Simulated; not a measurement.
# Pb2S2Rb2, r2SCAN: a self-consistent calculation at fixed positions

Program: an electronic-structure code (development build), plane waves with its own PAW datasets. The cell is a known structure type with other elements put in, then strained and with its atoms displaced. It was generated, and needn't be a real material.

## Input

Lengths are in Å, energies in eV and positions fractional. Keys for the starting density, mixing and convergence are left out.

```yaml
crystal:
  lattice:
    - [4.665799, -0.004387, -0.003434]
    - [-0.004387, 4.662843, 0.002543]
    - [-0.005631, 0.004171, 7.659952]
  atoms:
    - { symbol: Pb, position: [0.011687, 0.99471, 0.986851] }
    - { symbol: Pb, position: [0.483599, 0.47988, 0.00992] }
    - { symbol: S, position: [0.002486, 0.503015, 0.177227] }
    - { symbol: S, position: [0.499508, 0.006047, 0.826479] }
    - { symbol: Rb, position: [0.992669, 0.510619, 0.673768] }
    - { symbol: Rb, position: [0.513312, 0.010386, 0.343372] }
kpoints:
  mp_grid: { grid: [4, 4, 3], shift: [0.5, 0.0, 0.0] }
magnetization:
  spin_polarized: false
scf:
  occupations: { method: fermi_dirac }
  lower_state_search: "off"
hamiltonian:
  pseudopotentials: { kind: paw }
  xc: r2scan
basis:
  ecutwfc: 500
```

## Result

- Free energy: -32209.3289 eV per cell, -5368.2215 eV per atom (its zero depends on the PAW datasets)
- Energy extrapolated to zero smearing: -32209.2716 eV per cell
- Valence electrons: 58
- k-points at the start of the run: 24
- Spin: not polarised

Electrons near each atom are the smooth valence density's integral over a sphere (radii in Å: Pb 1.40, S 1.32, Rb 1.40). The spheres may overlap, only waves up to 11 Å⁻¹ are summed, and the values aren't ionic charges.

| Atom | Electrons |
|---|---|
| Pb 1 | 12.22 |
| Pb 2 | 12.23 |
| S 3 | 5.40 |
| S 4 | 5.44 |
| Rb 5 | 7.51 |
| Rb 6 | 7.50 |

Long-wave Fourier components of the smooth valence density, as its integral over the cell times exp(-iG·r), in electrons:

| h k l | d, Å | Re | Im |
|---|---|---|---|
| 0 0 1 | 7.660 | 22.0 | 0.61 |
| 1 0 0 | 4.666 | 0.05 | -1.12 |
| 0 1 0 | 4.663 | 0.06 | -1.04 |
| 1 0 -1 | 3.987 | 0.32 | -6.01 |
| 0 1 1 | 3.985 | -0.94 | -2.12 |
| 1 0 1 | 3.982 | 0.55 | 1.86 |
| 0 1 -1 | 3.981 | 0.16 | 0.35 |
| 0 0 2 | 3.830 | 8.51 | 1.05 |
| 1 -1 0 | 3.301 | 0.97 | -1.65 |
| 1 1 0 | 3.295 | 0.82 | 2.54 |
| 1 -1 -1 | 3.034 | 16.4 | -0.83 |
| 1 -1 1 | 3.030 | 17.6 | -0.89 |
| 1 1 -1 | 3.027 | 16.2 | 1.19 |
| 1 1 1 | 3.027 | 17.4 | 1.03 |

This state isn't known to be the ground state.
